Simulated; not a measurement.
# Fe2N2, PBE: a self-consistent calculation at fixed positions

Program: an electronic-structure code (development build), plane waves with its own PAW datasets. The cell is a known structure type with other elements put in, at an estimated volume. It was generated, and needn't be a real material.

## Input

Lengths are in Å, energies in eV and positions fractional. Keys for the starting density, mixing and convergence are left out.

```yaml
crystal:
  lattice:
    - [4.17400586, 2.08700293, 2.08700293]
    - [2.08700293, 4.17400586, 2.08700293]
    - [2.08700293, 2.08700293, 4.17400586]
  atoms:
    - { symbol: Fe, position: [0.0, 0.0, 0.0], spin: 5.0 }
    - { symbol: Fe, position: [0.5, 0.5, 0.5], spin: 5.0 }
    - { symbol: "N", position: [0.25, 0.25, 0.25] }
    - { symbol: "N", position: [0.75, 0.75, 0.75] }
kpoints:
  mp_grid: { grid: [7, 7, 7], shift: [0.0, 0.0, 0.0] }
magnetization:
  spin_polarized: true
scf:
  occupations: { method: fermi_dirac }
hamiltonian:
  pseudopotentials: { kind: paw }
  xc: pbe
basis:
  ecutwfc: 420
```

## Result

- Free energy: -9727.8695 eV per cell, -2431.9674 eV per atom (its zero depends on the PAW datasets)
- Energy extrapolated to zero smearing: -9727.7985 eV per cell
- Valence electrons: 42
- k-points at the start of the run: 44
- Spin: collinear
- Total spin moment of the cell: about 5.6 μB

Electrons near each atom are the smooth valence density's integral over a sphere (radii in Å: Fe 1.40, N 1.02). The spheres may overlap, only waves up to 11 Å⁻¹ are summed, and the values aren't ionic charges. The spin moments are the program's own, from other spheres that don't overlap.

| Atom | Electrons | Spin moment, μB |
|---|---|---|
| Fe 1 | 16.04 | 2.51 |
| Fe 2 | 16.04 | 2.51 |
| N 3 | 4.89 | 0.13 |
| N 4 | 4.89 | 0.13 |

Long-wave Fourier components of the smooth valence density, as its integral over the cell times exp(-iG·r), in electrons:

| h k l | d, Å | Re | Im |
|---|---|---|---|
| 0 1 1 | 2.410 | 14.2 | 0.00 |
| 1 0 1 | 2.410 | 14.2 | 0.00 |
| 1 1 0 | 2.410 | 14.2 | 0.00 |
| 2 2 2 | 2.410 | 14.2 | 0.00 |
| 1 1 2 | 2.087 | 21.8 | 0.00 |
| 1 2 1 | 2.087 | 21.8 | 0.00 |
| 2 1 1 | 2.087 | 21.8 | 0.00 |
| 0 1 -1 | 1.476 | 13.5 | 0.00 |
| 1 0 -1 | 1.476 | 13.5 | 0.00 |
| 1 -1 0 | 1.476 | 13.5 | 0.00 |
| 2 3 3 | 1.476 | 13.5 | 0.00 |
| 3 2 3 | 1.476 | 13.5 | 0.00 |
| 3 3 2 | 1.476 | 13.5 | 0.00 |
| 1 3 2 | 1.258 | 7.71 | 0.00 |

This state isn't known to be the ground state.
